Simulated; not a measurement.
# Cu4Rb4O4, PBE: a self-consistent calculation at fixed positions

Program: an electronic-structure code (development build), plane waves with its own PAW datasets. The cell matches entry 1536955 of the Crystallography Open Database, at 0.976 times its volume per atom.

## Input

Lengths are in Å, energies in eV and positions fractional. Keys for the starting density, mixing and convergence are left out.

```yaml
crystal:
  lattice:
    - [-4.73160929, 4.73160929, 2.88230932]
    - [4.73160929, -4.73160929, 2.88230932]
    - [4.73160929, 4.73160929, -2.88230932]
  atoms:
    - { symbol: Cu, position: [0.1354, 0.1354, 0.2708] }
    - { symbol: Cu, position: [0.1354, 0.8646, 0.0] }
    - { symbol: Cu, position: [0.8646, 0.8646, 0.7292] }
    - { symbol: Cu, position: [0.8646, 0.1354, 0.0] }
    - { symbol: Rb, position: [0.1923, 0.5, 0.6923] }
    - { symbol: Rb, position: [0.5, 0.8077, 0.3077] }
    - { symbol: Rb, position: [0.8077, 0.5, 0.3077] }
    - { symbol: Rb, position: [0.5, 0.1923, 0.6923] }
    - { symbol: O, position: [0.0, 0.2697, 0.2697] }
    - { symbol: O, position: [0.2697, 0.0, 0.2697] }
    - { symbol: O, position: [0.0, 0.7303, 0.7303] }
    - { symbol: O, position: [0.7303, 0.0, 0.7303] }
kpoints:
  mp_grid: { grid: [4, 4, 3], shift: [0.5, 0.5, 0.5] }
magnetization:
  spin_polarized: true
scf:
  occupations: { method: fermi_dirac, width: 0.0577 }
hamiltonian:
  pseudopotentials: { kind: paw }
  xc: pbe
basis:
  ecutwfc: 420
```

## Result

- Free energy: -41841.2037 eV per cell, -3486.7670 eV per atom (its zero depends on the PAW datasets)
- Energy extrapolated to zero smearing: -41841.2037 eV per cell
- Valence electrons: 136
- k-points at the start of the run: 16
- Spin: collinear, with every site's spin moment under 0.01 μB

Electrons near each atom are the smooth valence density's integral over a sphere (radii in Å: Cu 1.40, Rb 1.40, O 0.95). The spheres may overlap, only waves up to 11 Å⁻¹ are summed, and the values aren't ionic charges.

| Atom | Electrons |
|---|---|
| Cu 1 | 19.31 |
| Cu 2 | 19.31 |
| Cu 3 | 19.31 |
| Cu 4 | 19.31 |
| Rb 5 | 7.48 |
| Rb 6 | 7.48 |
| Rb 7 | 7.48 |
| Rb 8 | 7.48 |
| O 9 | 5.69 |
| O 10 | 5.69 |
| O 11 | 5.69 |
| O 12 | 5.69 |

Long-wave Fourier components of the smooth valence density, as the integral over the cell of the density times exp(-iG·r), in electrons:

| h k l | d, Å | Re | Im |
|---|---|---|---|
| 0 0 1 | 6.691 | 17.6 | 0.00 |
| 1 -1 0 | 6.691 | 17.6 | 0.00 |
| 1 0 0 | 4.923 | 46.3 | 0.00 |
| 1 0 -1 | 4.923 | 46.3 | 0.00 |
| 0 1 0 | 4.923 | 46.3 | 0.00 |
| 0 1 -1 | 4.923 | 46.3 | 0.00 |
| 1 -1 1 | 4.732 | -5.37 | 0.00 |
| 1 -1 -1 | 4.732 | -5.37 | 0.00 |
| 0 1 1 | 3.411 | -5.18 | 0.00 |
| 0 1 -2 | 3.411 | -5.18 | 0.00 |
| 1 0 1 | 3.411 | -5.18 | 0.00 |
| 1 0 -2 | 3.411 | -5.18 | 0.00 |
| 2 -1 0 | 3.411 | -5.18 | 0.00 |
| 2 -1 -1 | 3.411 | -5.18 | 0.00 |

This state isn't known to be the ground state.
